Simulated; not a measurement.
# CuSe4SnRb2, PBEsol with spin-orbit coupling: a self-consistent calculation at fixed positions

Program: an electronic-structure code (development build), plane waves with its own PAW datasets. The cell is a known structure type with other elements put in, at an estimated volume. It was generated, and needn't be a real material.

## Input

Lengths are in Å, energies in eV and positions fractional. Keys for the starting density, mixing and convergence are left out.

```yaml
crystal:
  lattice:
    - [-4.18845442, 4.18845442, 3.51331331]
    - [4.18845442, -4.18845442, 3.51331331]
    - [4.18845442, 4.18845442, -3.51331331]
  atoms:
    - { symbol: Cu, position: [0.0, 0.0, 0.0], spin: 1, spin_axis: [-0.60818, 0.60818, 0.51014] }
    - { symbol: Se, position: [0.4297, 0.4297, 0.3422] }
    - { symbol: Se, position: [0.5703, 0.9125, 0.0] }
    - { symbol: Se, position: [0.0875, 0.0875, 0.6578] }
    - { symbol: Se, position: [0.9125, 0.5703, 0.0] }
    - { symbol: Sn, position: [0.5, 0.5, 0.0] }
    - { symbol: Rb, position: [0.0, 0.5, 0.5] }
    - { symbol: Rb, position: [0.5, 0.0, 0.5] }
kpoints:
  mp_grid: { grid: [4, 4, 3], shift: [0.5, 0.5, 0.5] }
magnetization:
  noncollinear: true
  spin_orbit: true
scf:
  occupations: { method: gaussian, width: 0.141 }
hamiltonian:
  pseudopotentials: { kind: paw_fr }
  xc: pbesol
basis:
  ecutwfc: 420
```

## Result

- Free energy: -40677.5546 eV per cell, -5084.6943 eV per atom (its zero depends on the PAW datasets)
- Energy extrapolated to zero smearing: -40677.5137 eV per cell
- Valence electrons: 115
- k-points at the start of the run: 48
- Spin: spinor wavefunctions
- Total spin moment of the cell: about (-0.6, 0.6, 0.0) μB

Electrons near each atom are the smooth valence density's integral over a sphere (radii in Å: Cu 1.40, Se 1.40, Sn 1.40, Rb 1.40). The spheres may overlap, only waves up to 11 Å⁻¹ are summed, and the values aren't ionic charges. The spin moments are the program's own, under a smooth weight round each atom that overlaps its neighbours', so an atom can show some of a neighbour's spin and they needn't add up to the total.

| Atom | Electrons | Spin moment (x, y, z), μB |
|---|---|---|
| Cu 1 | 18.06 | -0.18, 0.18, 0.01 |
| Se 2 | 14.89 | -0.05, 0.05, 0.00 |
| Se 3 | 14.89 | -0.05, 0.05, 0.00 |
| Se 4 | 14.89 | -0.05, 0.05, 0.00 |
| Se 5 | 14.89 | -0.05, 0.05, 0.01 |
| Sn 6 | 12.19 | 0.00, 0.00, 0.00 |
| Rb 7 | 7.48 | 0.00, 0.00, 0.00 |
| Rb 8 | 7.48 | 0.00, 0.00, 0.00 |

Long-wave Fourier components of the smooth valence density, as its integral over the cell times exp(-iG·r), in electrons:

| h k l | d, Å | Re | Im |
|---|---|---|---|
| 1 -1 0 | 5.923 | 28.2 | 0.00 |
| 0 0 1 | 5.923 | 28.2 | 0.00 |
| 0 1 0 | 5.383 | 4.49 | 0.00 |
| 0 1 -1 | 5.383 | 4.49 | 0.00 |
| 1 0 0 | 5.383 | 4.49 | 0.00 |
| 1 0 -1 | 5.383 | 4.49 | 0.00 |
| 1 -1 -1 | 4.189 | 9.67 | 0.00 |
| 1 -1 1 | 4.189 | 9.67 | 0.00 |
| 1 1 -1 | 3.513 | -13.1 | 0.00 |
| 0 1 1 | 3.306 | 7.04 | 34.0 |
| 0 1 -2 | 3.306 | 7.04 | 34.0 |
| 1 0 1 | 3.306 | 7.04 | 34.0 |
| 1 0 -2 | 3.306 | 7.04 | 34.0 |
| 1 -2 0 | 3.306 | 7.04 | 34.0 |

This state isn't known to be the ground state.
